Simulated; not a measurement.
# KRhF3, HSE06: a self-consistent calculation at fixed positions

Program: an electronic-structure code (development build), plane waves with its own PAW datasets. The cell is a known structure type with other elements put in, then strained and with its atoms displaced. It was generated, and needn't be a real material.

## Input

Lengths are in Å, energies in eV and positions fractional. Keys for the starting density, mixing and convergence are left out.

```yaml
crystal:
  lattice:
    - [3.952626, -0.000219, -0.001045]
    - [-0.000219, 3.95157, -0.000887]
    - [-0.001045, -0.000887, 3.952182]
  atoms:
    - { symbol: K, position: [0.471281, 0.496867, 0.509694] }
    - { symbol: Rh, position: [0.007749, 0.069378, 0.027415] }
    - { symbol: F, position: [0.44593, 0.980725, 0.995771] }
    - { symbol: F, position: [0.985296, 0.497102, 0.958476] }
    - { symbol: F, position: [0.997549, 0.99488, 0.502607] }
kpoints:
  mp_grid: { grid: [3, 3, 3], shift: [0, 0, 0] }
magnetization:
  spin_polarized: false
scf:
  occupations: { method: fermi_dirac }
hamiltonian:
  pseudopotentials: { kind: paw }
  xc: hse06
basis:
  ecutwfc: 420
```

## Result

The hybrid ran on the mesh above. Its free energy and density were then corrected to a 5×5×5 mesh, by adding the change that a PBE run showed between the two meshes.

- Free energy: -10365.6287 eV per cell, -2073.1257 eV per atom (its zero depends on the PAW datasets)
- Valence electrons: 47
- k-points at the start of the run: 14
- Spin: not polarised

Electrons near each atom are the smooth valence density's integral over a sphere (radii in Å: K 1.40, Rh 1.40, F 0.96). The spheres may overlap, only waves up to 11 Å⁻¹ are summed, and the values aren't ionic charges.

| Atom | Electrons |
|---|---|
| K 1 | 7.88 |
| Rh 2 | 17.61 |
| F 3 | 6.89 |
| F 4 | 6.95 |
| F 5 | 6.83 |

Long-wave Fourier components of the smooth valence density, as its integral over the cell times exp(-iG·r), in electrons:

| h k l | d, Å | Re | Im |
|---|---|---|---|
| 1 0 0 | 3.953 | 13.1 | -3.10 |
| 0 0 1 | 3.952 | 12.3 | 0.06 |
| 0 1 0 | 3.952 | 11.5 | -4.67 |
| 1 0 -1 | 2.796 | 9.49 | -0.30 |
| 0 1 -1 | 2.795 | 9.34 | -0.73 |
| 1 -1 0 | 2.795 | 8.91 | 2.99 |
| 1 1 0 | 2.794 | 8.79 | -6.44 |
| 1 0 1 | 2.794 | 9.22 | -1.68 |
| 0 1 1 | 2.794 | 7.77 | -6.69 |
| 1 1 -1 | 2.282 | -8.97 | -5.01 |
| 1 -1 -1 | 2.282 | -10.2 | 3.56 |
| 1 -1 1 | 2.282 | -8.88 | -1.07 |
| 1 1 1 | 2.281 | -10.1 | -9.38 |
| 2 0 0 | 1.976 | 20.2 | 3.71 |

This state isn't known to be the ground state.
